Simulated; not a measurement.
# Rh2Sb4, PBE: a self-consistent calculation at fixed positions

Program: an electronic-structure code (development build), plane waves with its own PAW datasets. The cell is a known structure type with other elements put in, then strained and with its atoms displaced. It was generated, and needn't be a real material.

## Input

Lengths are in Å, energies in eV and positions fractional. Keys for the starting density, mixing and convergence are left out.

```yaml
crystal:
  lattice:
    - [5.940455, 0.067051, 0.009983]
    - [0.076383, 6.912099, 0.036111]
    - [0.00546, 0.017336, 3.285484]
  atoms:
    - { symbol: Rh, position: [0.034592, 0.999816, 0.942166] }
    - { symbol: Rh, position: [0.511652, 0.522613, 0.504503] }
    - { symbol: Sb, position: [0.15879, 0.377327, 0.966149] }
    - { symbol: Sb, position: [0.811968, 0.660144, 0.928249] }
    - { symbol: Sb, position: [0.692199, 0.161287, 0.504504] }
    - { symbol: Sb, position: [0.363952, 0.87074, 0.534843] }
kpoints:
  mp_grid: { grid: [3, 3, 6], shift: [0.5, 0.5, 0.0] }
magnetization:
  spin_polarized: false
scf:
  occupations: { method: fermi_dirac }
  lower_state_search: "off"
hamiltonian:
  pseudopotentials: { kind: paw }
  xc: pbe
basis:
  ecutwfc: 420
```

## Result

- Free energy: -38745.2636 eV per cell, -6457.5439 eV per atom (its zero depends on the PAW datasets)
- Energy extrapolated to zero smearing: -38745.2147 eV per cell
- Valence electrons: 94
- k-points at the start of the run: 28
- Spin: not polarised

Electrons near each atom are the smooth valence density's integral over a sphere (radii in Å: Rh 1.40, Sb 1.40). The spheres may overlap, only waves up to 11 Å⁻¹ are summed, and the values aren't ionic charges.

| Atom | Electrons |
|---|---|
| Rh 1 | 16.28 |
| Rh 2 | 16.40 |
| Sb 3 | 13.09 |
| Sb 4 | 13.22 |
| Sb 5 | 13.10 |
| Sb 6 | 13.23 |

Long-wave Fourier components of the smooth valence density, as its integral over the cell times exp(-iG·r), in electrons:

| h k l | d, Å | Re | Im |
|---|---|---|---|
| 0 1 0 | 6.910 | -0.31 | 2.54 |
| 1 0 0 | 5.939 | -1.45 | 1.22 |
| 1 1 0 | 4.555 | 12.5 | -7.63 |
| 1 -1 0 | 4.455 | 13.2 | 1.55 |
| 0 2 0 | 3.455 | 14.6 | -1.42 |
| 0 0 1 | 3.285 | -1.70 | 13.0 |
| 1 2 0 | 3.016 | 29.8 | -6.69 |
| 0 1 1 | 2.979 | -3.68 | 1.97 |
| 2 0 0 | 2.970 | 2.53 | -5.04 |
| 1 -2 0 | 2.958 | -28.1 | -10.2 |
| 0 1 -1 | 2.955 | 2.63 | -1.12 |
| 1 0 1 | 2.879 | 35.8 | -0.06 |
| 1 0 -1 | 2.871 | 35.6 | -8.83 |
| 2 1 0 | 2.751 | -19.6 | 5.50 |

This state isn't known to be the ground state.
